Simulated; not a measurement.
# Te4In4Br4, a composed functional: a self-consistent calculation at fixed positions

Program: an electronic-structure code (development build), plane waves with its own PAW datasets. The cell is a slab in vacuum. It was generated, and needn't be a real material.

## Input

Lengths are in Å, energies in eV and positions fractional. Keys for the starting density, mixing and convergence are left out.

```yaml
crystal:
  lattice:
    - [8.239667, 0.0, 0.0]
    - [3.137429, 6.751085, 0.0]
    - [0.0, 0.0, 17.692297]
  atoms:
    - { symbol: Te, position: [0.422994, 0.793587, 0.378187] }
    - { symbol: Te, position: [0.056921, 0.726432, 0.163779] }
    - { symbol: Te, position: [0.553234, 0.233157, 0.265359] }
    - { symbol: Te, position: [0.940958, 0.276019, 0.053043] }
    - { symbol: In, position: [0.116135, 0.855795, 0.018006] }
    - { symbol: In, position: [0.371309, 0.649229, 0.23669] }
    - { symbol: In, position: [0.874244, 0.149624, 0.194217] }
    - { symbol: In, position: [0.606084, 0.366454, 0.410636] }
    - { symbol: Br, position: [0.90254, 0.781263, 0.368757] }
    - { symbol: Br, position: [0.578432, 0.740179, 0.150378] }
    - { symbol: Br, position: [0.075373, 0.246923, 0.27681] }
    - { symbol: Br, position: [0.417394, 0.266124, 0.063154] }
kpoints:
  mp_grid: { grid: [3, 3, 1], shift: [0.0, 0.5, 0.0] }
magnetization:
  spin_polarized: false
scf:
  occupations: { method: fermi_dirac, width: 0.0393 }
  lower_state_search: "off"
hamiltonian:
  pseudopotentials: { kind: paw }
  xc: { exchange: r2scan, correlation: pbe }
basis:
  ecutwfc: 500
```

## Result

- Free energy: -61594.4650 eV per cell, -5132.8721 eV per atom (its zero depends on the PAW datasets)
- Energy extrapolated to zero smearing: -61594.4288 eV per cell
- Valence electrons: 144
- k-points at the start of the run: 5
- Spin: not polarised

Electrons near each atom are the smooth valence density's integral over a sphere (radii in Å: Te 1.40, In 1.40, Br 1.40). The spheres may overlap, only waves up to 11 Å⁻¹ are summed, and the values aren't ionic charges.

| Atom | Electrons |
|---|---|
| Te 1 | 13.97 |
| Te 2 | 14.08 |
| Te 3 | 14.08 |
| Te 4 | 13.99 |
| In 5 | 11.22 |
| In 6 | 11.37 |
| In 7 | 11.37 |
| In 8 | 11.21 |
| Br 9 | 5.95 |
| Br 10 | 6.09 |
| Br 11 | 6.10 |
| Br 12 | 5.94 |

Long-wave Fourier components of the smooth valence density, as the integral over the cell of the density times exp(-iG·r), in electrons:

| h k l | d, Å | Re | Im |
|---|---|---|---|
| 0 0 1 | 17.692 | 22.0 | -98.0 |
| 0 0 2 | 8.846 | -17.4 | -8.38 |
| 1 0 0 | 7.472 | 0.00 | -1.90 |
| 1 0 1 | 6.883 | 36.0 | 0.10 |
| 1 0 -1 | 6.883 | 34.5 | -15.5 |
| 0 1 0 | 6.751 | 0.66 | 0.00 |
| 1 1 0 | 6.574 | 46.1 | 0.85 |
| 0 1 1 | 6.308 | 8.00 | -4.72 |
| 0 1 -1 | 6.308 | 6.06 | -7.79 |
| 1 1 1 | 6.162 | 12.4 | -28.1 |
| 1 1 -1 | 6.162 | 0.48 | 30.8 |
| 0 0 3 | 5.897 | 10.1 | -13.6 |
| 1 0 2 | 5.708 | 13.1 | -33.4 |
| 1 0 -2 | 5.708 | 16.4 | 30.4 |

This state isn't known to be the ground state.
